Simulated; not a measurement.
# S2Au4, Hartree-Fock: a self-consistent calculation at fixed positions

Program: an electronic-structure code (development build), plane waves with its own PAW datasets. The cell is strained, with displaced atoms. It was generated, and needn't be a real material.

## Input

Lengths are in Å, energies in eV and positions fractional. Keys for the starting density, mixing and convergence are left out.

```yaml
crystal:
  lattice:
    - [5.192348, -0.037982, -0.015075]
    - [-0.037982, 5.065396, 0.043457]
    - [-0.015075, 0.043457, 5.183544]
  atoms:
    - { symbol: S, position: [0.992024, 0.97112, 0.000454] }
    - { symbol: S, position: [0.522759, 0.508936, 0.484329] }
    - { symbol: Au, position: [0.256745, 0.256727, 0.275743] }
    - { symbol: Au, position: [0.265171, 0.757912, 0.74456] }
    - { symbol: Au, position: [0.729508, 0.736906, 0.233768] }
    - { symbol: Au, position: [0.765832, 0.252662, 0.749305] }
kpoints:
  mp_grid: { grid: [2, 2, 2], shift: [0, 0, 0] }
magnetization:
  spin_polarized: false
scf:
  occupations: { method: fermi_dirac }
hamiltonian:
  pseudopotentials: { kind: paw }
  xc: hf
basis:
  ecutwfc: 420
```

## Result

The hybrid ran on the mesh above. Its free energy and density were then corrected to a 4×4×4 mesh, by adding the change that a PBE run showed between the two meshes.

- Free energy: -53848.3418 eV per cell, -8974.7236 eV per atom (its zero depends on the PAW datasets)
- Valence electrons: 88
- k-points at the start of the run: 8
- Spin: not polarised

Electrons near each atom are the smooth valence density's integral over a sphere (radii in Å: S 1.32, Au 1.40). The spheres may overlap, only waves up to 11 Å⁻¹ are summed, and the values aren't ionic charges.

| Atom | Electrons |
|---|---|
| S 1 | 5.98 |
| S 2 | 6.37 |
| Au 3 | 18.04 |
| Au 4 | 18.04 |
| Au 5 | 18.45 |
| Au 6 | 18.07 |

Long-wave Fourier components of the smooth valence density, as the integral over the cell of the density times exp(-iG·r), in electrons:

| h k l | d, Å | Re | Im |
|---|---|---|---|
| 1 0 0 | 5.192 | -2.62 | 0.74 |
| 0 0 1 | 5.183 | -1.54 | -0.15 |
| 0 1 0 | 5.064 | -1.52 | 0.99 |
| 1 0 -1 | 3.678 | 6.71 | 0.95 |
| 1 0 1 | 3.658 | 6.75 | 6.36 |
| 0 1 1 | 3.653 | 6.78 | 6.06 |
| 1 -1 0 | 3.652 | 6.78 | 1.63 |
| 1 1 0 | 3.599 | 6.66 | -5.06 |
| 0 1 -1 | 3.592 | 6.44 | 1.10 |
| 1 -1 -1 | 3.009 | 0.76 | 47.3 |
| 1 1 1 | 2.967 | 1.85 | 46.5 |
| 1 -1 1 | 2.963 | -1.27 | -46.8 |
| 1 1 -1 | 2.945 | -1.24 | -44.9 |
| 2 0 0 | 2.596 | -36.4 | 1.90 |

This state isn't known to be the ground state.
